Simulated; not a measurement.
# Cs2SbAgCl6, PBE: a self-consistent calculation at fixed positions

Program: an electronic-structure code (development build), plane waves with its own PAW datasets. The cell is a slab in vacuum. It was generated, and needn't be a real material.

## Input

Lengths are in Å, energies in eV and positions fractional. Keys for the starting density, mixing and convergence are left out.

```yaml
crystal:
  lattice:
    - [7.751792, 0.0, 0.0]
    - [3.829258, 6.454493, 0.0]
    - [0.0, 0.0, 19.04986822]
  atoms:
    - { symbol: Cs, position: [0.29869, 0.290092, 0.37709724] }
    - { symbol: Cs, position: [0.973602, 0.951891, 0.54042357] }
    - { symbol: Sb, position: [0.305353, 0.283343, 0.62329456] }
    - { symbol: Ag, position: [0.642762, 0.615868, 0.45880615] }
    - { symbol: Cl, position: [0.798521, 0.287789, 0.37945217] }
    - { symbol: Cl, position: [0.289648, 0.799353, 0.37670545] }
    - { symbol: Cl, position: [0.469076, 0.953248, 0.54211719] }
    - { symbol: Cl, position: [0.974329, 0.453162, 0.54149165] }
    - { symbol: Cl, position: [0.467641, 0.44725, 0.5473012] }
    - { symbol: Cl, position: [0.796063, 0.790589, 0.37896971] }
kpoints:
  mp_grid: { grid: [3, 3, 1], shift: [0.5, 0.0, 0.0] }
magnetization:
  spin_polarized: false
scf:
  occupations: { method: fermi_dirac }
hamiltonian:
  pseudopotentials: { kind: paw }
  xc: pbe
basis:
  ecutwfc: 420
```

## Result

- Free energy: -31902.7874 eV per cell, -3190.2787 eV per atom (its zero depends on the PAW datasets)
- Energy extrapolated to zero smearing: -31902.7028 eV per cell
- Valence electrons: 94
- k-points at the start of the run: 5
- Spin: not polarised

Electrons near each atom are the smooth valence density's integral over a sphere (radii in Å: Cs 1.40, Sb 1.40, Ag 1.40, Cl 1.28). The spheres may overlap, only waves up to 11 Å⁻¹ are summed, and the values aren't ionic charges.

| Atom | Electrons |
|---|---|
| Cs 1 | 6.67 |
| Cs 2 | 6.67 |
| Sb 3 | 12.80 |
| Ag 4 | 17.81 |
| Cl 5 | 6.11 |
| Cl 6 | 6.09 |
| Cl 7 | 6.13 |
| Cl 8 | 6.12 |
| Cl 9 | 6.13 |
| Cl 10 | 6.11 |

Long-wave Fourier components of the smooth valence density, as its integral over the cell times exp(-iG·r), in electrons:

| h k l | d, Å | Re | Im |
|---|---|---|---|
| 0 0 1 | 19.050 | -78.2 | -7.47 |
| 0 0 2 | 9.525 | 40.7 | 8.89 |
| 1 0 0 | 6.667 | -14.3 | 0.39 |
| 1 1 0 | 6.624 | -11.9 | -9.44 |
| 0 1 0 | 6.455 | -14.5 | -1.72 |
| 0 0 3 | 6.350 | -3.80 | -3.43 |
| 1 0 1 | 6.293 | 24.0 | -4.19 |
| 1 0 -1 | 6.293 | 1.08 | -3.20 |
| 1 1 1 | 6.257 | -0.49 | 3.95 |
| 1 1 -1 | 6.257 | 17.7 | 17.7 |
| 0 1 1 | 6.113 | 24.5 | -0.60 |
| 0 1 -1 | 6.113 | 1.91 | -2.65 |
| 1 0 2 | 5.462 | -25.8 | 10.4 |
| 1 0 -2 | 5.462 | 9.54 | 11.4 |

This state isn't known to be the ground state.
